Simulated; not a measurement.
# GeRu, revPBE: a self-consistent calculation at fixed positions

Program: an electronic-structure code (development build), plane waves with its own PAW datasets. The system is an isolated atom, molecule or cluster in a periodic box.

## Input

Lengths are in Å, energies in eV and positions fractional. Keys for the starting density, mixing and convergence are left out.

```yaml
crystal:
  lattice:
    - [10.861247, 0.0, 0.0]
    - [0.0, 11.81765, 0.0]
    - [0.0, 0.0, 12.146467]
  atoms:
    - { symbol: Ge, position: [0.34475, 0.885785, 0.642786] }
    - { symbol: Ru, position: [0.214638, 0.794087, 0.81516] }
kpoints:
  mp_grid: { grid: [1, 1, 1], shift: [0.0, 0.0, 0.0] }
magnetization:
  spin_polarized: false
scf:
  occupations: { method: gaussian, width: 0.0449 }
  lower_state_search: "off"
hamiltonian:
  pseudopotentials: { kind: paw }
  xc: revpbe
basis:
  ecutwfc: 420
```

## Result

- Free energy: -10174.8368 eV per cell, -5087.4184 eV per atom (its zero depends on the PAW datasets)
- Energy extrapolated to zero smearing: -10174.8086 eV per cell
- Valence electrons: 30
- k-points at the start of the run: 1
- Spin: not polarised

Electrons near each atom are the smooth valence density's integral over a sphere (radii in Å: Ge 1.40, Ru 1.40). The spheres may overlap, only waves up to 11 Å⁻¹ are summed, and the values aren't ionic charges.

| Atom | Electrons |
|---|---|
| Ge 1 | 12.38 |
| Ru 2 | 14.60 |

Long-wave Fourier components of the smooth valence density, as its integral over the cell times exp(-iG·r), in electrons:

| h k l | d, Å | Re | Im |
|---|---|---|---|
| 0 0 1 | 12.146 | -2.35 | 24.8 |
| 0 1 0 | 11.818 | 14.4 | 23.7 |
| 1 0 0 | 10.861 | -4.21 | -26.1 |
| 0 1 1 | 8.470 | -24.5 | 11.8 |
| 0 1 -1 | 8.470 | 15.4 | -11.3 |
| 1 0 1 | 8.097 | 27.6 | -1.71 |
| 1 0 -1 | 8.097 | -16.0 | 3.80 |
| 1 1 0 | 7.997 | 16.4 | -13.8 |
| 1 -1 0 | 7.997 | -25.6 | -10.4 |
| 1 1 1 | 6.679 | 15.3 | 21.8 |
| 1 1 -1 | 6.679 | -6.01 | -6.94 |
| 1 -1 1 | 6.679 | 11.5 | -21.8 |
| 1 -1 -1 | 6.679 | -6.10 | 20.5 |
| 0 0 2 | 6.073 | -12.5 | -2.00 |

This state isn't known to be the ground state.
